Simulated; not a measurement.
# Zr3In, HSE06 with spin-orbit coupling: a self-consistent calculation at fixed positions

Program: an electronic-structure code (development build), plane waves with its own PAW datasets. The cell is strained, with displaced atoms. It was generated, and needn't be a real material.

## Input

Lengths are in Å, energies in eV and positions fractional. Keys for the starting density, mixing and convergence are left out.

```yaml
crystal:
  lattice:
    - [4.46752, 0.084819, 0.105425]
    - [0.084819, 4.336006, 0.049759]
    - [0.105425, 0.049759, 4.445548]
  atoms:
    - { symbol: Zr, position: [0.007639, 0.497073, 0.485753] }
    - { symbol: Zr, position: [0.506961, 0.99164, 0.497577] }
    - { symbol: Zr, position: [0.489339, 0.51435, 0.003877] }
    - { symbol: In, position: [0.987573, 0.001223, 0.017846] }
kpoints:
  mp_grid: { grid: [2, 3, 2], shift: [0, 0, 0] }
magnetization:
  noncollinear: true
  spin_orbit: true
scf:
  occupations: { method: fermi_dirac }
hamiltonian:
  pseudopotentials: { kind: paw_fr }
  xc: hse06
basis:
  ecutwfc: 420
```

## Result

The hybrid ran on the mesh above. Its free energy and density were then corrected to a 4×4×4 mesh, by adding the change that a PBE run showed between the two meshes.

- Free energy: -18155.9085 eV per cell, -4538.9771 eV per atom (its zero depends on the PAW datasets)
- Valence electrons: 49
- k-points at the start of the run: 8
- Spin: spinor wavefunctions, with every site's spin moment under 0.01 μB

Electrons near each atom are the smooth valence density's integral over a sphere (radii in Å: Zr 1.40, In 1.40). The spheres may overlap, only waves up to 11 Å⁻¹ are summed, and the values aren't ionic charges.

| Atom | Electrons |
|---|---|
| Zr 1 | 10.09 |
| Zr 2 | 10.11 |
| Zr 3 | 10.09 |
| In 4 | 11.74 |

Long-wave Fourier components of the smooth valence density, as its integral over the cell times exp(-iG·r), in electrons:

| h k l | d, Å | Re | Im |
|---|---|---|---|
| 1 0 0 | 4.461 | 1.43 | 0.17 |
| 0 0 1 | 4.441 | 1.42 | -2.24 |
| 0 1 0 | 4.333 | 1.50 | 0.98 |
| 1 0 1 | 3.224 | 1.77 | -0.99 |
| 1 1 0 | 3.169 | 1.75 | 0.55 |
| 0 1 1 | 3.135 | 1.73 | 0.01 |
| 1 0 -1 | 3.076 | 1.69 | 1.38 |
| 0 1 -1 | 3.069 | 1.72 | 0.53 |
| 1 -1 0 | 3.051 | 1.69 | 2.58 |
| 1 1 1 | 2.641 | 21.6 | -0.10 |
| 1 -1 1 | 2.535 | 20.4 | 0.17 |
| 1 1 -1 | 2.522 | 20.1 | 0.58 |
| 1 -1 -1 | 2.495 | 19.7 | 0.84 |
| 2 0 0 | 2.231 | 16.9 | 0.69 |

This state isn't known to be the ground state.
